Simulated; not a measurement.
# Pb4Ag4Br4O4, PBE: a self-consistent calculation at fixed positions

Program: an electronic-structure code (development build), plane waves with its own PAW datasets. The cell is strained, with displaced atoms. It was generated, and needn't be a real material.

## Input

Lengths are in Å, energies in eV and positions fractional. Keys for the starting density, mixing and convergence are left out.

```yaml
crystal:
  lattice:
    - [8.066766, 0.110888, -0.00467]
    - [0.055444, 3.981167, -0.009905]
    - [-0.006493, -0.027543, 11.104197]
  atoms:
    - { symbol: Pb, position: [0.125338, 0.235492, 0.895748] }
    - { symbol: Pb, position: [0.626373, 0.245066, 0.882574] }
    - { symbol: Pb, position: [0.380811, 0.75209, 0.105178] }
    - { symbol: Pb, position: [0.867023, 0.757056, 0.10796] }
    - { symbol: Ag, position: [0.122429, 0.265019, 0.346121] }
    - { symbol: Ag, position: [0.615827, 0.234383, 0.345345] }
    - { symbol: Ag, position: [0.372889, 0.741992, 0.654481] }
    - { symbol: Ag, position: [0.880538, 0.753127, 0.652454] }
    - { symbol: Br, position: [0.118739, 0.257869, 0.589145] }
    - { symbol: Br, position: [0.627132, 0.248681, 0.59936] }
    - { symbol: Br, position: [0.380152, 0.740644, 0.402394] }
    - { symbol: Br, position: [0.874282, 0.746575, 0.402317] }
    - { symbol: O, position: [0.369897, 0.236739, 0.005281] }
    - { symbol: O, position: [0.876447, 0.244316, 0.997472] }
    - { symbol: O, position: [0.118207, 0.73961, 0.001077] }
    - { symbol: O, position: [0.629039, 0.748057, 0.994919] }
kpoints:
  mp_grid: { grid: [3, 5, 2], shift: [0.0, 0.5, 0.0] }
magnetization:
  spin_polarized: false
scf:
  occupations: { method: fermi_dirac }
  lower_state_search: "off"
hamiltonian:
  pseudopotentials: { kind: paw }
  xc: pbe
basis:
  ecutwfc: 420
```

## Result

- Free energy: -91388.7882 eV per cell, -5711.7993 eV per atom (its zero depends on the PAW datasets)
- Energy extrapolated to zero smearing: -91388.7823 eV per cell
- Valence electrons: 184
- k-points at the start of the run: 16
- Spin: not polarised

Electrons near each atom are the smooth valence density's integral over a sphere (radii in Å: Pb 1.40, Ag 1.40, Br 1.40, O 0.95). The spheres may overlap, only waves up to 11 Å⁻¹ are summed, and the values aren't ionic charges.

| Atom | Electrons |
|---|---|
| Pb 1 | 12.00 |
| Pb 2 | 11.93 |
| Pb 3 | 11.99 |
| Pb 4 | 11.98 |
| Ag 5 | 17.86 |
| Ag 6 | 17.85 |
| Ag 7 | 17.83 |
| Ag 8 | 17.86 |
| Br 9 | 6.09 |
| Br 10 | 6.08 |
| Br 11 | 6.09 |
| Br 12 | 6.09 |
| O 13 | 5.62 |
| O 14 | 5.61 |
| O 15 | 5.61 |
| O 16 | 5.62 |

Long-wave Fourier components of the smooth valence density, as its integral over the cell times exp(-iG·r), in electrons:

| h k l | d, Å | Re | Im |
|---|---|---|---|
| 0 0 1 | 11.104 | 1.29 | 0.23 |
| 1 0 0 | 8.064 | -0.08 | 0.17 |
| 1 0 -1 | 6.528 | 0.25 | -0.15 |
| 1 0 1 | 6.522 | -0.58 | 1.26 |
| 0 0 2 | 5.552 | 15.7 | 0.32 |
| 1 0 -2 | 4.575 | 1.99 | -0.35 |
| 1 0 2 | 4.571 | 2.03 | -1.51 |
| 2 0 0 | 4.032 | 2.80 | 0.02 |
| 0 1 0 | 3.980 | 0.98 | 0.17 |
| 2 0 -1 | 3.791 | 12.6 | 1.46 |
| 2 0 1 | 3.789 | -17.3 | -1.03 |
| 0 1 -1 | 3.752 | 17.5 | 0.20 |
| 0 1 1 | 3.741 | -13.3 | 0.33 |
| 0 0 3 | 3.701 | 62.9 | -0.17 |

This state isn't known to be the ground state.
